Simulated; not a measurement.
# Ag2Sb2Ba2, a composed functional: a self-consistent calculation at fixed positions

Program: an electronic-structure code (development build), plane waves with its own PAW datasets. The cell matches entry 1509224 of the Crystallography Open Database, at 1.029 times its volume per atom.

## Input

Lengths are in Å, energies in eV and positions fractional. Keys for the starting density, mixing and convergence are left out.

```yaml
crystal:
  lattice:
    - [4.88352159, 0.0, 0.0]
    - [-2.4417608, 4.22924884, 0.0]
    - [0.0, 0.0, 9.26526311]
  atoms:
    - { symbol: Ag, position: [0.0, 0.0, 0.0] }
    - { symbol: Ag, position: [0.0, 0.0, 0.5] }
    - { symbol: Sb, position: [0.3333, 0.6667, 0.75] }
    - { symbol: Sb, position: [0.6666, 0.3333, 0.25] }
    - { symbol: Ba, position: [0.3333, 0.6667, 0.25] }
    - { symbol: Ba, position: [0.6666, 0.3333, 0.75] }
kpoints:
  mp_grid: { grid: [4, 4, 2], shift: [0.0, 0.0, 0.5] }
magnetization:
  spin_polarized: false
scf:
  occupations: { method: gaussian, width: 0.0304 }
  lower_state_search: "off"
hamiltonian:
  pseudopotentials: { kind: paw }
  xc:
    exchange: { pbe: { weight: 1.0, kappa: 0.697, mu: 0.1642 } }
    correlation: lyp
basis:
  ecutwfc: 420
```

## Result

- Free energy: -39717.2648 eV per cell, -6619.5441 eV per atom (its zero depends on the PAW datasets)
- Energy extrapolated to zero smearing: -39717.2626 eV per cell
- Valence electrons: 88
- k-points at the start of the run: 7
- Spin: not polarised

Electrons near each atom are the smooth valence density's integral over a sphere (radii in Å: Ag 1.40, Sb 1.40, Ba 1.40). The spheres may overlap, only waves up to 11 Å⁻¹ are summed, and the values aren't ionic charges.

| Atom | Electrons |
|---|---|
| Ag 1 | 17.90 |
| Ag 2 | 17.90 |
| Sb 3 | 13.32 |
| Sb 4 | 13.32 |
| Ba 5 | 7.60 |
| Ba 6 | 7.60 |

Long-wave Fourier components of the smooth valence density, as its integral over the cell times exp(-iG·r), in electrons:

| h k l | d, Å | Re | Im |
|---|---|---|---|
| 0 0 2 | 4.633 | -4.18 | 0.00 |
| 1 0 0 | 4.229 | 13.9 | -0.01 |
| 1 -1 0 | 4.229 | 13.9 | -0.01 |
| 0 1 0 | 4.229 | 13.9 | 0.00 |
| 1 0 1 | 3.847 | 9.90 | 0.00 |
| 1 0 -1 | 3.847 | -9.90 | 0.00 |
| 1 -1 1 | 3.847 | -9.90 | 0.00 |
| 1 -1 -1 | 3.847 | 9.90 | 0.00 |
| 0 1 1 | 3.847 | -9.90 | 0.00 |
| 0 1 -1 | 3.847 | 9.90 | 0.00 |
| 1 0 2 | 3.123 | 38.9 | 0.00 |
| 1 0 -2 | 3.123 | 38.9 | 0.00 |
| 1 -1 2 | 3.123 | 38.9 | 0.00 |
| 1 -1 -2 | 3.123 | 38.9 | 0.00 |

This state isn't known to be the ground state.
